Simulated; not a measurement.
# Be3S3Cd3, BLYP: a self-consistent calculation at fixed positions

Program: an electronic-structure code (development build), plane waves with its own PAW datasets. The cell is a known structure type with other elements put in, at an estimated volume. It was generated, and needn't be a real material.

## Input

Lengths are in Å, energies in eV and positions fractional. Keys for the starting density, mixing and convergence are left out.

```yaml
crystal:
  lattice:
    - [4.444593, 7.698257, 0.0]
    - [-4.444593, 7.698257, 0.0]
    - [0.0, 0.0, 3.459804]
  atoms:
    - { symbol: Be, position: [0.814, 0.365, 0.5] }
    - { symbol: Be, position: [0.365, 0.821, 0.5] }
    - { symbol: Be, position: [0.821, 0.814, 0.5] }
    - { symbol: S, position: [0.184, 0.184, 0.5] }
    - { symbol: S, position: [0.184, 0.632, 0.5] }
    - { symbol: S, position: [0.632, 0.184, 0.5] }
    - { symbol: Cd, position: [0.517, 0.981, 0.0] }
    - { symbol: Cd, position: [0.981, 0.502, 0.0] }
    - { symbol: Cd, position: [0.502, 0.517, 0.0] }
kpoints:
  mp_grid: { grid: [3, 3, 5], shift: [0.0, 0.0, 0.5] }
magnetization:
  spin_polarized: false
scf:
  occupations: { method: fermi_dirac, width: 0.1434 }
  lower_state_search: "off"
hamiltonian:
  pseudopotentials: { kind: paw }
  xc: blyp
basis:
  ecutwfc: 420
```

## Result

- Free energy: -27803.8873 eV per cell, -3089.3208 eV per atom (its zero depends on the PAW datasets)
- Energy extrapolated to zero smearing: -27803.7367 eV per cell
- Valence electrons: 84
- k-points at the start of the run: 9
- Spin: not polarised

Electrons near each atom are the smooth valence density's integral over a sphere (radii in Å: Be 1.31, S 1.32, Cd 1.40). The spheres may overlap, only waves up to 11 Å⁻¹ are summed, and the values aren't ionic charges.

| Atom | Electrons |
|---|---|
| Be 1 | 1.11 |
| Be 2 | 1.11 |
| Be 3 | 1.11 |
| S 4 | 5.03 |
| S 5 | 5.03 |
| S 6 | 5.03 |
| Cd 7 | 18.56 |
| Cd 8 | 18.56 |
| Cd 9 | 18.56 |

Long-wave Fourier components of the smooth valence density, as its integral over the cell times exp(-iG·r), in electrons:

| h k l | d, Å | Re | Im |
|---|---|---|---|
| 0 1 0 | 7.698 | -17.6 | 0.26 |
| 1 0 0 | 7.698 | -17.6 | 0.26 |
| 1 1 0 | 7.698 | -17.6 | -0.26 |
| 1 2 0 | 4.445 | -20.3 | 2.97 |
| 1 -1 0 | 4.445 | -20.3 | 2.97 |
| 2 1 0 | 4.445 | -20.3 | -2.97 |
| 0 2 0 | 3.849 | 39.0 | -7.29 |
| 2 0 0 | 3.849 | 39.0 | -7.29 |
| 2 2 0 | 3.849 | 39.0 | 7.29 |
| 0 0 1 | 3.460 | 32.4 | 0.00 |
| 0 1 1 | 3.156 | -14.3 | 6.00 |
| 0 1 -1 | 3.156 | -14.3 | 6.00 |
| 1 0 1 | 3.156 | -14.3 | 6.00 |
| 1 0 -1 | 3.156 | -14.3 | 6.00 |

This state isn't known to be the ground state.
